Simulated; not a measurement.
# La2B4N4, PBE: a self-consistent calculation at fixed positions

Program: an electronic-structure code (development build), plane waves with its own PAW datasets. The cell is a known structure type with other elements put in, then strained and with its atoms displaced. It was generated, and needn't be a real material.

## Input

Lengths are in Å, energies in eV and positions fractional. Keys for the starting density, mixing and convergence are left out.

```yaml
crystal:
  lattice:
    - [-3.059304, 4.264004, 0.002141]
    - [3.168336, 0.080449, 4.85616]
    - [3.162694, 4.338043, 0.076324]
  atoms:
    - { symbol: La, position: [0.218422, 0.513981, 0.247196] }
    - { symbol: B, position: [0.581631, 0.506693, 0.570575] }
    - { symbol: B, position: [0.910377, 0.501499, 0.908017] }
    - { symbol: B, position: [0.307804, 0.030656, 0.322637] }
    - { symbol: B, position: [0.686789, 0.002373, 0.715118] }
    - { symbol: La, position: [0.987161, 0.008721, 0.026672] }
    - { symbol: "N", position: [0.896923, 0.797634, 0.613002] }
    - { symbol: "N", position: [0.624202, 0.222886, 0.884803] }
    - { symbol: "N", position: [0.351967, 0.731853, 0.656096] }
    - { symbol: "N", position: [0.633209, 0.248148, 0.37466] }
kpoints:
  mp_grid: { grid: [4, 4, 4], shift: [0.5, 0.5, 0.5] }
magnetization:
  spin_polarized: false
scf:
  occupations: { method: fermi_dirac }
  lower_state_search: "off"
hamiltonian:
  pseudopotentials: { kind: paw }
  xc: pbe
basis:
  ecutwfc: 420
```

## Result

- Free energy: -14650.2454 eV per cell, -1465.0245 eV per atom (its zero depends on the PAW datasets)
- Energy extrapolated to zero smearing: -14650.1486 eV per cell
- Valence electrons: 54
- k-points at the start of the run: 32
- Spin: not polarised

Electrons near each atom are the smooth valence density's integral over a sphere (radii in Å: La 1.40, B 1.15, N 1.02). The spheres may overlap, only waves up to 11 Å⁻¹ are summed, and the values aren't ionic charges.

| Atom | Electrons |
|---|---|
| La 1 | 8.28 |
| B 2 | 2.33 |
| B 3 | 2.47 |
| B 4 | 2.49 |
| B 5 | 2.53 |
| La 6 | 8.33 |
| N 7 | 4.62 |
| N 8 | 4.65 |
| N 9 | 4.51 |
| N 10 | 4.54 |

Long-wave Fourier components of the smooth valence density, as its integral over the cell times exp(-iG·r), in electrons:

| h k l | d, Å | Re | Im |
|---|---|---|---|
| 0 1 0 | 4.817 | 1.55 | -0.23 |
| 0 1 1 | 4.562 | -0.94 | -1.04 |
| 0 0 1 | 4.451 | -0.08 | 0.28 |
| 1 -1 0 | 4.442 | -2.42 | 0.42 |
| 1 0 0 | 4.411 | 1.42 | 1.28 |
| 1 0 1 | 4.300 | -0.85 | -1.43 |
| 1 1 1 | 3.236 | 3.39 | 0.51 |
| 1 -1 1 | 3.180 | 2.70 | 1.03 |
| 1 -1 -1 | 3.110 | -0.07 | 1.54 |
| 0 2 1 | 2.754 | 5.37 | -8.44 |
| 1 -2 0 | 2.710 | 8.76 | -7.53 |
| 1 1 0 | 2.689 | 7.47 | 8.13 |
| 0 1 -1 | 2.682 | 7.02 | -6.51 |
| 1 -2 -1 | 2.641 | 8.48 | 2.83 |

This state isn't known to be the ground state.
